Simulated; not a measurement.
# ZrSrO3, PBEsol with spin-orbit coupling: a self-consistent calculation at fixed positions

Program: an electronic-structure code (development build), plane waves with its own PAW datasets. The cell is a known structure type with other elements put in, at an estimated volume, with no exact symmetry. It was generated, and needn't be a real material.

## Input

Lengths are in Å, energies in eV and positions fractional. Keys for the starting density, mixing and convergence are left out.

```yaml
crystal:
  lattice:
    - [4.1678324, 0.00947732, -0.02528437]
    - [0.00947732, 4.2185799, -0.01293064]
    - [-0.02528437, -0.01293064, 4.21006037]
  atoms:
    - { symbol: Zr, position: [0.990043, 0.98798, 0.990792] }
    - { symbol: Sr, position: [0.498928, 0.508698, 0.50192] }
    - { symbol: O, position: [0.493287, 0.993931, 0.997189] }
    - { symbol: O, position: [0.99679, 0.502008, 0.00568] }
    - { symbol: O, position: [0.994622, 0.002315, 0.492669] }
kpoints:
  mp_grid: { grid: [4, 4, 4], shift: [0.0, 0.5, 0.0] }
magnetization:
  noncollinear: true
  spin_orbit: true
scf:
  occupations: { method: cold, width: 0.1472 }
hamiltonian:
  pseudopotentials: { kind: paw_fr }
  xc: pbesol
basis:
  ecutwfc: 420
```

## Result

- Free energy: -9313.6215 eV per cell, -1862.7243 eV per atom (its zero depends on the PAW datasets)
- Energy extrapolated to zero smearing: -9313.6215 eV per cell
- Valence electrons: 40
- k-points at the start of the run: 32
- Spin: spinor wavefunctions, with every site's spin moment under 0.01 μB

Electrons near each atom are the smooth valence density's integral over a sphere (radii in Å: Zr 1.40, Sr 1.40, O 0.95). The spheres may overlap, only waves up to 11 Å⁻¹ are summed, and the values aren't ionic charges.

| Atom | Electrons |
|---|---|
| Zr 1 | 10.46 |
| Sr 2 | 7.94 |
| O 3 | 5.70 |
| O 4 | 5.68 |
| O 5 | 5.68 |

Long-wave Fourier components of the smooth valence density, as its integral over the cell times exp(-iG·r), in electrons:

| h k l | d, Å | Re | Im |
|---|---|---|---|
| 0 1 0 | 4.218 | 6.89 | 1.15 |
| 0 0 1 | 4.210 | 6.89 | 0.19 |
| 1 0 0 | 4.168 | 6.86 | 0.52 |
| 0 1 -1 | 2.989 | 5.89 | 0.17 |
| 1 0 -1 | 2.980 | 5.85 | 0.31 |
| 1 1 0 | 2.971 | 5.79 | 0.28 |
| 0 1 1 | 2.971 | 5.77 | 0.81 |
| 1 -1 0 | 2.958 | 5.79 | 0.25 |
| 1 0 1 | 2.944 | 5.73 | -0.03 |
| 1 1 -1 | 2.442 | -10.5 | 0.19 |
| 1 -1 -1 | 2.425 | -10.4 | -0.79 |
| 1 -1 1 | 2.416 | -10.3 | -0.40 |
| 1 1 1 | 2.413 | -10.4 | 0.56 |
| 0 2 0 | 2.109 | 15.8 | 0.31 |

This state isn't known to be the ground state.
